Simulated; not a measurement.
# ScClHg3S3, PBE: a self-consistent calculation at fixed positions

Program: an electronic-structure code (development build), plane waves with its own PAW datasets. The cell is a known structure type with other elements put in, then strained and with its atoms displaced. It was generated, and needn't be a real material.

## Input

Lengths are in Å, energies in eV and positions fractional. Keys for the starting density, mixing and convergence are left out.

```yaml
crystal:
  lattice:
    - [3.802752, 2.214833, 3.564633]
    - [-3.777272, 2.021675, 3.655957]
    - [-0.154539, -4.315888, 3.65894]
  atoms:
    - { symbol: Sc, position: [0.223052, 0.227934, 0.22901] }
    - { symbol: Cl, position: [0.543783, 0.589669, 0.569053] }
    - { symbol: Hg, position: [0.766913, 0.216608, 0.757326] }
    - { symbol: Hg, position: [0.746033, 0.741652, 0.207759] }
    - { symbol: Hg, position: [0.207178, 0.774329, 0.79893] }
    - { symbol: S, position: [0.984867, 0.46393, 0.974454] }
    - { symbol: S, position: [0.937517, 0.973764, 0.466569] }
    - { symbol: S, position: [0.451056, 0.976209, 0.021345] }
kpoints:
  mp_grid: { grid: [3, 3, 3], shift: [0.0, 0.5, 0.5] }
magnetization:
  spin_polarized: false
scf:
  occupations: { method: gaussian, width: 0.0218 }
  lower_state_search: "off"
hamiltonian:
  pseudopotentials: { kind: paw }
  xc: pbe
total_charge: -1
basis:
  ecutwfc: 420
```

## Result

- Free energy: -47349.5529 eV per cell, -5918.6941 eV per atom (its zero depends on the PAW datasets)
- Energy extrapolated to zero smearing: -47349.5520 eV per cell
- Valence electrons: 97
- k-points at the start of the run: 14
- Spin: not polarised

Electrons near each atom are the smooth valence density's integral over a sphere (radii in Å: Sc 1.40, Cl 1.28, Hg 1.40, S 1.32). The spheres may overlap, only waves up to 11 Å⁻¹ are summed, and the values aren't ionic charges.

| Atom | Electrons |
|---|---|
| Sc 1 | 10.08 |
| Cl 2 | 6.48 |
| Hg 3 | 18.86 |
| Hg 4 | 19.02 |
| Hg 5 | 18.93 |
| S 6 | 5.76 |
| S 7 | 5.56 |
| S 8 | 5.79 |

Long-wave Fourier components of the smooth valence density, as its integral over the cell times exp(-iG·r), in electrons:

| h k l | d, Å | Re | Im |
|---|---|---|---|
| 1 0 0 | 5.620 | 6.74 | 11.2 |
| 0 0 1 | 5.567 | 11.4 | 9.56 |
| 0 1 0 | 5.535 | 6.60 | 11.8 |
| 0 1 1 | 4.275 | 7.73 | 4.88 |
| 1 1 0 | 4.123 | 7.08 | -4.84 |
| 1 0 1 | 4.114 | 7.65 | -1.46 |
| 1 0 -1 | 3.814 | -3.09 | -6.87 |
| 1 -1 0 | 3.785 | -4.45 | 0.40 |
| 0 1 -1 | 3.650 | -5.60 | 1.94 |
| 1 1 1 | 3.626 | -16.4 | 47.5 |
| 1 -1 -1 | 3.216 | -12.2 | 39.2 |
| 1 1 -1 | 3.070 | -5.10 | -44.5 |
| 1 -1 1 | 3.052 | -10.5 | -43.8 |
| 2 0 0 | 2.810 | -30.5 | -4.45 |

This state isn't known to be the ground state.
